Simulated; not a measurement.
# Sr2InTaTe6, r2SCAN: a self-consistent calculation at fixed positions

Program: an electronic-structure code (development build), plane waves with its own PAW datasets. The cell is a known structure type with other elements put in, at an estimated volume. It was generated, and needn't be a real material.

## Input

Lengths are in Å, energies in eV and positions fractional. Keys for the starting density, mixing and convergence are left out.

```yaml
crystal:
  lattice:
    - [-3.641095, 3.632781, 5.130032]
    - [3.624969, -3.632781, 5.130032]
    - [3.641095, 3.632781, -5.130032]
  atoms:
    - { symbol: Sr, position: [0.249, 0.751, 0.502] }
    - { symbol: Sr, position: [0.751, 0.249, 0.498] }
    - { symbol: In, position: [0.0, 0.0, 0.0] }
    - { symbol: Ta, position: [0.5, 0.5, 0.0] }
    - { symbol: Te, position: [0.251, 0.288, 0.037] }
    - { symbol: Te, position: [0.749, 0.712, 0.963] }
    - { symbol: Te, position: [0.2023, 0.2323, 0.502] }
    - { symbol: Te, position: [0.2697, 0.7677, 0.97] }
    - { symbol: Te, position: [0.7977, 0.7677, 0.498] }
    - { symbol: Te, position: [0.7303, 0.2323, 0.03] }
kpoints:
  mp_grid: { grid: [3, 3, 4], shift: [0.0, 0.0, 0.5] }
magnetization:
  spin_polarized: false
scf:
  occupations: { method: fermi_dirac }
  lower_state_search: "off"
hamiltonian:
  pseudopotentials: { kind: paw }
  xc: r2scan
basis:
  ecutwfc: 500
```

## Result

- Free energy: -64637.7694 eV per cell, -6463.7769 eV per atom (its zero depends on the PAW datasets)
- Energy extrapolated to zero smearing: -64637.7283 eV per cell
- Valence electrons: 142
- k-points at the start of the run: 18
- Spin: not polarised

Electrons near each atom are the smooth valence density's integral over a sphere (radii in Å: Sr 1.40, In 1.40, Ta 1.40, Te 1.40). The spheres may overlap, only waves up to 11 Å⁻¹ are summed, and the values aren't ionic charges.

| Atom | Electrons |
|---|---|
| Sr 1 | 7.98 |
| Sr 2 | 7.98 |
| In 3 | 11.97 |
| Ta 4 | 11.57 |
| Te 5 | 14.44 |
| Te 6 | 14.44 |
| Te 7 | 14.44 |
| Te 8 | 14.44 |
| Te 9 | 14.44 |
| Te 10 | 14.44 |

Long-wave Fourier components of the smooth valence density, as its integral over the cell times exp(-iG·r), in electrons:

| h k l | d, Å | Re | Im |
|---|---|---|---|
| 1 0 -1 | 5.934 | -10.7 | 0.00 |
| 0 1 -1 | 5.929 | 5.00 | 0.00 |
| 1 0 0 | 5.929 | 4.99 | 0.00 |
| 0 1 0 | 5.925 | 0.04 | 0.00 |
| 0 0 1 | 5.138 | 31.1 | 0.00 |
| 1 -1 0 | 5.138 | 31.1 | 0.00 |
| 1 1 -1 | 5.130 | 27.5 | 0.00 |
| 1 -1 -1 | 3.633 | 4.22 | 0.00 |
| 1 -1 1 | 3.633 | 6.44 | 0.00 |
| 1 1 -2 | 3.632 | 4.44 | 0.00 |
| 2 0 -1 | 3.632 | 4.42 | 0.00 |
| 0 2 -1 | 3.628 | 7.72 | 0.00 |
| 1 1 0 | 3.628 | 7.73 | 0.00 |
| 1 0 -2 | 3.099 | 6.89 | 0.00 |

This state isn't known to be the ground state.
